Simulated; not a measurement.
# Cs2Ho2Cl2Se6, a composed functional: a self-consistent calculation at fixed positions

Program: an electronic-structure code (development build), plane waves with its own PAW datasets. The cell is a known structure type with other elements put in, at an estimated volume. It was generated, and needn't be a real material.

## Input

Lengths are in Å, energies in eV and positions fractional. Keys for the starting density, mixing and convergence are left out.

```yaml
crystal:
  lattice:
    - [4.357012, 0.0, 0.0]
    - [2.178506, -8.033043, 0.0]
    - [0.0, 0.0, -11.473936]
  atoms:
    - { symbol: Cs, position: [0.73992, 0.52016, 0.75] }
    - { symbol: Cs, position: [0.26008, 0.47984, 0.25] }
    - { symbol: Ho, position: [0.0, 0.0, 0.0] }
    - { symbol: Ho, position: [0.0, 0.0, 0.5] }
    - { symbol: Cl, position: [0.46059, 0.07882, 0.75] }
    - { symbol: Cl, position: [0.53941, 0.92118, 0.25] }
    - { symbol: Se, position: [0.37968, 0.24064, 0.94265] }
    - { symbol: Se, position: [0.62032, 0.75936, 0.44265] }
    - { symbol: Se, position: [0.62032, 0.75936, 0.05735] }
    - { symbol: Se, position: [0.37968, 0.24064, 0.55735] }
    - { symbol: Se, position: [0.05425, 0.8915, 0.75] }
    - { symbol: Se, position: [0.94575, 0.1085, 0.25] }
kpoints:
  mp_grid: { grid: [4, 3, 2], shift: [0.5, 0.5, 0.0] }
magnetization:
  spin_polarized: false
scf:
  occupations: { method: fermi_dirac, width: 0.0127 }
  lower_state_search: standard
hamiltonian:
  pseudopotentials: { kind: paw }
  xc: { exchange: r2scan, correlation: pbe }
basis:
  ecutwfc: 500
```

## Result

- Free energy: -69065.1347 eV per cell, -5755.4279 eV per atom (its zero depends on the PAW datasets)
- Energy extrapolated to zero smearing: -69065.1193 eV per cell
- Valence electrons: 170
- k-points at the start of the run: 12
- Spin: not polarised

Electrons near each atom are the smooth valence density's integral over a sphere (radii in Å: Cs 1.40, Ho 1.40, Cl 1.28, Se 1.40). The spheres may overlap, only waves up to 11 Å⁻¹ are summed, and the values aren't ionic charges.

| Atom | Electrons |
|---|---|
| Cs 1 | 6.70 |
| Cs 2 | 6.70 |
| Ho 3 | 18.70 |
| Ho 4 | 18.70 |
| Cl 5 | 6.15 |
| Cl 6 | 6.15 |
| Se 7 | 14.95 |
| Se 8 | 14.95 |
| Se 9 | 14.95 |
| Se 10 | 14.95 |
| Se 11 | 14.96 |
| Se 12 | 14.96 |

Long-wave Fourier components of the smooth valence density, as its integral over the cell times exp(-iG·r), in electrons:

| h k l | d, Å | Re | Im |
|---|---|---|---|
| 0 1 0 | 8.033 | 61.9 | 0.00 |
| 0 1 1 | 6.581 | 6.16 | 0.00 |
| 0 1 -1 | 6.581 | -6.16 | 0.00 |
| 0 0 2 | 5.737 | 26.3 | 0.00 |
| 0 1 2 | 4.669 | 16.9 | 0.00 |
| 0 1 -2 | 4.669 | 16.9 | 0.00 |
| 1 0 0 | 4.205 | 9.11 | 0.00 |
| 1 1 0 | 4.205 | 9.11 | 0.00 |
| 0 2 0 | 4.016 | 0.18 | 0.00 |
| 1 0 1 | 3.948 | 13.8 | 0.00 |
| 1 0 -1 | 3.948 | -13.8 | 0.00 |
| 1 1 1 | 3.948 | -13.8 | 0.00 |
| 1 1 -1 | 3.948 | 13.8 | 0.00 |
| 0 2 1 | 3.791 | -12.7 | 0.00 |

This state isn't known to be the ground state.
